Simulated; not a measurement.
# Te4Ti2Li2, r2SCAN +U with spin-orbit coupling: a self-consistent calculation at fixed positions

Program: an electronic-structure code (development build), plane waves with its own PAW datasets. The cell is a known structure type with other elements put in, at an estimated volume. It was generated, and needn't be a real material.

## Input

Lengths are in Å, energies in eV and positions fractional. Keys for the starting density, mixing and convergence are left out.

```yaml
crystal:
  lattice:
    - [0.0, 6.424839, 0.0]
    - [6.424839, 0.0, 0.0]
    - [3.21242, 3.21242, -5.912507]
  atoms:
    - { symbol: Te, position: [0.375, 0.35577, 0.75] }
    - { symbol: Te, position: [0.64423, 0.125, 0.25] }
    - { symbol: Te, position: [0.875, 0.89423, 0.75] }
    - { symbol: Te, position: [0.10577, 0.625, 0.25] }
    - { symbol: Ti, position: [0.0, 0.0, 0.0], spin: 1, spin_axis: [0.0, 1.0, 0.0] }
    - { symbol: Ti, position: [0.75, 0.25, 0.5], spin: 1, spin_axis: [0.0, 1.0, 0.0] }
    - { symbol: Li, position: [0.5, 0.5, 0.0] }
    - { symbol: Li, position: [0.25, 0.75, 0.5] }
kpoints:
  mp_grid: { grid: [3, 3, 3], shift: [0.0, 0.0, 0.0] }
magnetization:
  noncollinear: true
  spin_orbit: true
scf:
  occupations: { method: fermi_dirac }
hamiltonian:
  pseudopotentials: { kind: paw_fr }
  xc: r2scan
  hubbard:
    projectors: all-electron-ortho-atomic
    sites: [{ species: Ti, l: d, u_eff: 1.48 }]
basis:
  ecutwfc: 500
```

## Result

- Free energy: -33355.3143 eV per cell, -4169.4143 eV per atom (its zero depends on the PAW datasets)
- Energy extrapolated to zero smearing: -33355.3126 eV per cell
- Valence electrons: 94
- k-points at the start of the run: 12
- Spin: spinor wavefunctions
- Total spin moment of the cell: about (0.0, 2.0, 0.0) μB

Electrons near each atom are the smooth valence density's integral over a sphere (radii in Å: Te 1.40, Ti 1.40, Li 1.40). The spheres may overlap, only waves up to 11 Å⁻¹ are summed, and the values aren't ionic charges. The spin moments are the program's own, under a smooth weight round each atom that overlaps its neighbours', so an atom can show some of a neighbour's spin and they needn't add up to the total.

| Atom | Electrons | Spin moment (x, y, z), μB |
|---|---|---|
| Te 1 | 14.31 | 0.00, -0.03, 0.00 |
| Te 2 | 14.31 | 0.00, -0.03, 0.00 |
| Te 3 | 14.31 | 0.00, -0.03, 0.00 |
| Te 4 | 14.31 | 0.00, -0.03, 0.00 |
| Ti 5 | 10.79 | 0.00, 0.90, 0.00 |
| Ti 6 | 10.79 | 0.00, 0.90, 0.00 |
| Li 7 | 2.59 | 0.00, 0.00, 0.00 |
| Li 8 | 2.59 | 0.00, 0.00, 0.00 |

Eigenvalues of the Hubbard occupation matrices (spin and orbital together):

- Ti 5 3d: 0.06 0.10 0.14 0.17 0.18 0.20 0.22 0.30 0.30 0.95
- Ti 6 3d: 0.06 0.10 0.14 0.17 0.18 0.20 0.22 0.30 0.30 0.95

Long-wave Fourier components of the smooth valence density, as the integral over the cell of the density times exp(-iG·r), in electrons:

| h k l | d, Å | Re | Im |
|---|---|---|---|
| 0 1 0 | 5.645 | 9.91 | -9.91 |
| 0 1 1 | 5.645 | 9.91 | 9.91 |
| 1 0 0 | 5.645 | 9.91 | 9.91 |
| 1 0 1 | 5.645 | 9.91 | -9.91 |
| 1 1 0 | 3.602 | 20.3 | 43.4 |
| 1 1 2 | 3.602 | 20.3 | -43.4 |
| 1 -1 1 | 3.602 | 20.3 | 43.4 |
| 1 -1 -1 | 3.602 | 20.3 | -43.4 |
| 0 1 2 | 3.360 | 4.16 | -4.16 |
| 0 1 -1 | 3.360 | 4.16 | 4.16 |
| 1 0 2 | 3.360 | 4.16 | 4.16 |
| 1 0 -1 | 3.360 | 4.16 | -4.16 |
| 0 2 1 | 3.212 | -20.4 | 0.00 |
| 2 0 1 | 3.212 | -20.4 | 0.00 |

This state isn't known to be the ground state.
